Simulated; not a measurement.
# Pt5NbCr2, PBE with spin-orbit coupling: a self-consistent calculation at fixed positions

Program: an electronic-structure code (development build), plane waves with its own PAW datasets. The cell is a crystal's, with a point defect. It was generated, and needn't be a real material.

## Input

Lengths are in Å, energies in eV and positions fractional. Keys for the starting density, mixing and convergence are left out.

```yaml
crystal:
  lattice:
    - [7.534029, -0.114398, 0.127738]
    - [-0.057199, 3.828365, 0.049702]
    - [0.063869, 0.049702, 3.941507]
  atoms:
    - { symbol: Pt, position: [0.982427, 0.436923, 0.401216] }
    - { symbol: Pt, position: [0.523279, 0.57019, 0.40959] }
    - { symbol: Pt, position: [0.251026, 0.955702, 0.475667] }
    - { symbol: Pt, position: [0.732262, 0.032365, 0.472231] }
    - { symbol: Nb, position: [0.25682, 0.402843, 0.961533] }
    - { symbol: Pt, position: [0.745436, 0.435695, 0.005713] }
    - { symbol: Cr, position: [0.015717, 0.934054, 0.001561] }
    - { symbol: Cr, position: [0.491517, 0.996851, 0.04986] }
kpoints:
  mp_grid: { grid: [3, 5, 5], shift: [0.5, 0.5, 0.5] }
magnetization:
  noncollinear: true
  spin_orbit: true
scf:
  occupations: { method: gaussian, width: 0.1633 }
hamiltonian:
  pseudopotentials: { kind: paw_fr }
  xc: pbe
basis:
  ecutwfc: 420
```

## Result

- Free energy: -74093.6319 eV per cell, -9261.7040 eV per atom (its zero depends on the PAW datasets)
- Energy extrapolated to zero smearing: -74093.5641 eV per cell
- Valence electrons: 131
- k-points at the start of the run: 38
- Spin: spinor wavefunctions, with every site's spin moment under 0.01 μB

Electrons near each atom are the smooth valence density's integral over a sphere (radii in Å: Pt 1.40, Nb 1.40, Cr 1.40). The spheres may overlap, only waves up to 11 Å⁻¹ are summed, and the values aren't ionic charges.

| Atom | Electrons |
|---|---|
| Pt 1 | 17.45 |
| Pt 2 | 17.77 |
| Pt 3 | 17.38 |
| Pt 4 | 17.64 |
| Nb 5 | 11.72 |
| Pt 6 | 17.60 |
| Cr 7 | 13.71 |
| Cr 8 | 14.34 |

Long-wave Fourier components of the smooth valence density, as its integral over the cell times exp(-iG·r), in electrons:

| h k l | d, Å | Re | Im |
|---|---|---|---|
| 1 0 0 | 7.528 | -2.87 | 7.04 |
| 0 0 1 | 3.939 | -4.98 | -21.1 |
| 0 1 0 | 3.826 | 3.22 | -4.03 |
| 2 0 0 | 3.764 | -0.69 | -4.58 |
| 1 0 1 | 3.539 | 5.70 | 3.21 |
| 1 -1 0 | 3.454 | -8.22 | -3.64 |
| 1 0 -1 | 3.443 | -2.60 | -2.16 |
| 1 1 0 | 3.369 | 4.14 | -14.0 |
| 0 1 1 | 2.781 | -0.67 | -1.56 |
| 2 0 1 | 2.768 | 4.12 | -9.83 |
| 2 -1 0 | 2.725 | -8.03 | -12.5 |
| 0 1 -1 | 2.709 | -2.33 | -7.99 |
| 2 0 -1 | 2.677 | 5.15 | 12.9 |
| 2 1 0 | 2.643 | -3.10 | 8.27 |

A later search on this cell and these settings reached a state 33 meV per atom lower, so the state above isn't the ground state.
